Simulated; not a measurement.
# Si2Re2Y, PBE: a self-consistent calculation at fixed positions

Program: an electronic-structure code (development build), plane waves with its own PAW datasets. The cell is a known structure type with other elements put in, then strained and with its atoms displaced. It was generated, and needn't be a real material.

## Input

Lengths are in Å, energies in eV and positions fractional. Keys for the starting density, mixing and convergence are left out.

```yaml
crystal:
  lattice:
    - [4.231717, -0.101211, 0.048881]
    - [-2.20351, 3.646413, -0.065408]
    - [0.076683, -0.074212, 6.621763]
  atoms:
    - { symbol: Si, position: [0.269738, 0.63621, 0.224989] }
    - { symbol: Si, position: [0.684788, 0.296152, 0.731751] }
    - { symbol: Re, position: [0.316398, 0.663905, 0.636774] }
    - { symbol: Re, position: [0.633014, 0.342678, 0.395024] }
    - { symbol: "Y", position: [0.976465, 0.001149, 0.988095] }
kpoints:
  mp_grid: { grid: [5, 5, 3], shift: [0.0, 0.5, 0.0] }
magnetization:
  spin_polarized: false
scf:
  occupations: { method: fermi_dirac }
  lower_state_search: "off"
hamiltonian:
  pseudopotentials: { kind: paw }
  xc: pbe
basis:
  ecutwfc: 420
```

## Result

- Free energy: -26855.7935 eV per cell, -5371.1587 eV per atom (its zero depends on the PAW datasets)
- Energy extrapolated to zero smearing: -26855.7117 eV per cell
- Valence electrons: 49
- k-points at the start of the run: 38
- Spin: not polarised

Electrons near each atom are the smooth valence density's integral over a sphere (radii in Å: Si 1.40, Re 1.40, Y 1.40). The spheres may overlap, only waves up to 11 Å⁻¹ are summed, and the values aren't ionic charges.

| Atom | Electrons |
|---|---|
| Si 1 | 3.46 |
| Si 2 | 4.15 |
| Re 3 | 13.63 |
| Re 4 | 13.56 |
| Y 5 | 8.90 |

Long-wave Fourier components of the smooth valence density, as its integral over the cell times exp(-iG·r), in electrons:

| h k l | d, Å | Re | Im |
|---|---|---|---|
| 0 0 1 | 6.619 | -9.68 | 2.63 |
| 1 -1 0 | 3.722 | -4.42 | -0.30 |
| 0 1 0 | 3.592 | -5.61 | -0.20 |
| 1 0 0 | 3.569 | -5.03 | -0.84 |
| 0 0 2 | 3.310 | 3.97 | -0.11 |
| 1 -1 1 | 3.288 | 1.75 | 0.98 |
| 1 -1 -1 | 3.202 | 19.5 | 5.43 |
| 0 1 -1 | 3.186 | 20.1 | 0.73 |
| 1 0 1 | 3.152 | 19.8 | 1.47 |
| 1 0 -1 | 3.131 | 4.73 | -0.41 |
| 0 1 1 | 3.129 | 4.05 | 1.52 |
| 1 -1 2 | 2.512 | 16.3 | 1.21 |
| 0 1 -2 | 2.461 | -6.38 | -2.64 |
| 1 0 2 | 2.437 | -6.81 | 1.74 |

This state isn't known to be the ground state.
